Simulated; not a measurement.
# Mg4Br8, BLYP: a self-consistent calculation at fixed positions

Program: an electronic-structure code (development build), plane waves with its own PAW datasets. The cell is disordered. It was generated, and needn't be a real material.

## Input

Lengths are in Å, energies in eV and positions fractional. Keys for the starting density, mixing and convergence are left out.

```yaml
crystal:
  lattice:
    - [6.396089, 0.525027, -0.859202]
    - [-0.732824, 7.771586, 0.560844]
    - [0.333809, 1.035925, 6.610904]
  atoms:
    - { symbol: Mg, position: [0.730573, 0.640481, 0.751101] }
    - { symbol: Mg, position: [0.720559, 0.296009, 0.521719] }
    - { symbol: Mg, position: [0.487983, 0.980324, 0.826007] }
    - { symbol: Mg, position: [0.629923, 0.927666, 0.325403] }
    - { symbol: Br, position: [0.408406, 0.578718, 0.290092] }
    - { symbol: Br, position: [0.267569, 0.621111, 0.8518] }
    - { symbol: Br, position: [0.816199, 0.218343, 0.992827] }
    - { symbol: Br, position: [0.971187, 0.51119, 0.173459] }
    - { symbol: Br, position: [0.2808, 0.199491, 0.341981] }
    - { symbol: Br, position: [0.171717, 0.285617, 0.730352] }
    - { symbol: Br, position: [0.067155, 0.762283, 0.43919] }
    - { symbol: Br, position: [0.02052, 0.886447, 0.982835] }
kpoints:
  mp_grid: { grid: [3, 3, 3], shift: [0.5, 0.5, 0.0] }
magnetization:
  spin_polarized: false
scf:
  occupations: { method: fermi_dirac }
  lower_state_search: "off"
hamiltonian:
  pseudopotentials: { kind: paw }
  xc: blyp
basis:
  ecutwfc: 420
```

## Result

- Free energy: -30066.7042 eV per cell, -2505.5587 eV per atom (its zero depends on the PAW datasets)
- Energy extrapolated to zero smearing: -30066.5617 eV per cell
- Valence electrons: 96
- k-points at the start of the run: 14
- Spin: not polarised

Electrons near each atom are the smooth valence density's integral over a sphere (radii in Å: Mg 1.40, Br 1.40). The spheres may overlap, only waves up to 11 Å⁻¹ are summed, and the values aren't ionic charges.

| Atom | Electrons |
|---|---|
| Mg 1 | 8.56 |
| Mg 2 | 8.55 |
| Mg 3 | 8.60 |
| Mg 4 | 8.59 |
| Br 5 | 6.01 |
| Br 6 | 6.01 |
| Br 7 | 6.00 |
| Br 8 | 6.04 |
| Br 9 | 6.01 |
| Br 10 | 6.04 |
| Br 11 | 6.01 |
| Br 12 | 6.03 |

Long-wave Fourier components of the smooth valence density, as its integral over the cell times exp(-iG·r), in electrons:

| h k l | d, Å | Re | Im |
|---|---|---|---|
| 0 1 0 | 7.635 | -0.15 | 3.30 |
| 0 0 1 | 6.522 | -1.77 | 3.54 |
| 1 0 0 | 6.459 | -2.41 | 6.63 |
| 0 1 1 | 5.601 | 2.57 | 4.36 |
| 1 -1 0 | 4.947 | -10.6 | 2.47 |
| 1 1 0 | 4.916 | -7.88 | 1.75 |
| 1 0 -1 | 4.749 | 7.98 | -1.70 |
| 0 1 -1 | 4.497 | 3.49 | 6.19 |
| 1 0 1 | 4.445 | 4.04 | -6.04 |
| 1 -1 -1 | 4.367 | -6.30 | 3.83 |
| 1 1 1 | 4.108 | 9.00 | -4.60 |
| 0 2 0 | 3.817 | -3.45 | -1.01 |
| 1 1 -1 | 3.765 | -9.29 | 1.60 |
| 0 2 1 | 3.662 | 17.6 | -9.80 |

This state isn't known to be the ground state.
